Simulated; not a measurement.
# SmO6N3, PBE: a self-consistent calculation at fixed positions

Program: an electronic-structure code (development build), plane waves with its own PAW datasets. The cell is a known structure type with other elements put in, then strained and with its atoms displaced. It was generated, and needn't be a real material.

## Input

Lengths are in Å, energies in eV and positions fractional. Keys for the starting density, mixing and convergence are left out.

```yaml
crystal:
  lattice:
    - [5.37762, 3.138271, 1.352414]
    - [-5.376187, 3.062104, 1.517932]
    - [-0.065246, -6.075177, 1.153942]
  atoms:
    - { symbol: Sm, position: [0.273638, 0.277957, 0.271871] }
    - { symbol: O, position: [0.557365, 0.146185, 0.149262] }
    - { symbol: O, position: [0.152144, 0.562234, 0.156562] }
    - { symbol: O, position: [0.157984, 0.161711, 0.561388] }
    - { symbol: O, position: [0.604583, 0.855748, 0.852731] }
    - { symbol: O, position: [0.867545, 0.602632, 0.86103] }
    - { symbol: O, position: [0.858951, 0.855848, 0.603748] }
    - { symbol: "N", position: [0.417393, 0.884686, 0.883054] }
    - { symbol: "N", position: [0.883788, 0.415978, 0.87822] }
    - { symbol: "N", position: [0.884987, 0.884379, 0.429242] }
kpoints:
  mp_grid: { grid: [5, 5, 5], shift: [0.0, 0.5, 0.5] }
magnetization:
  spin_polarized: false
scf:
  occupations: { method: fermi_dirac, width: 0.0408 }
  lower_state_search: "off"
hamiltonian:
  pseudopotentials: { kind: paw }
  xc: pbe
basis:
  ecutwfc: 420
```

## Result

- Free energy: -12789.2571 eV per cell, -1278.9257 eV per atom (its zero depends on the PAW datasets)
- Energy extrapolated to zero smearing: -12789.1654 eV per cell
- Valence electrons: 67
- k-points at the start of the run: 63
- Spin: not polarised

Electrons near each atom are the smooth valence density's integral over a sphere (radii in Å: Sm 1.40, O 0.95, N 1.02). The spheres may overlap, only waves up to 11 Å⁻¹ are summed, and the values aren't ionic charges.

| Atom | Electrons |
|---|---|
| Sm 1 | 13.54 |
| O 2 | 6.08 |
| O 3 | 6.11 |
| O 4 | 5.82 |
| O 5 | 5.80 |
| O 6 | 5.94 |
| O 7 | 6.01 |
| N 8 | 5.93 |
| N 9 | 6.19 |
| N 10 | 5.85 |

Long-wave Fourier components of the smooth valence density, as its integral over the cell times exp(-iG·r), in electrons:

| h k l | d, Å | Re | Im |
|---|---|---|---|
| 1 -1 0 | 5.374 | 9.60 | 0.44 |
| 1 0 -1 | 5.346 | 10.3 | -0.37 |
| 0 1 -1 | 5.275 | 10.1 | -0.45 |
| 0 1 0 | 3.764 | 3.51 | -2.61 |
| 1 0 0 | 3.695 | 4.04 | -3.04 |
| 0 0 1 | 3.598 | 3.70 | -2.17 |
| 1 1 -1 | 3.118 | -20.2 | -4.52 |
| 2 -1 -1 | 3.112 | -5.49 | -2.40 |
| 1 -2 1 | 3.069 | -4.57 | 3.68 |
| 1 1 -2 | 3.054 | -4.80 | 2.35 |
| 1 -1 -1 | 3.039 | -20.2 | 4.19 |
| 1 -1 1 | 2.943 | -19.4 | -4.51 |
| 0 2 -1 | 2.713 | 11.8 | -8.28 |
| 1 -2 0 | 2.700 | 10.5 | 8.43 |

This state isn't known to be the ground state.
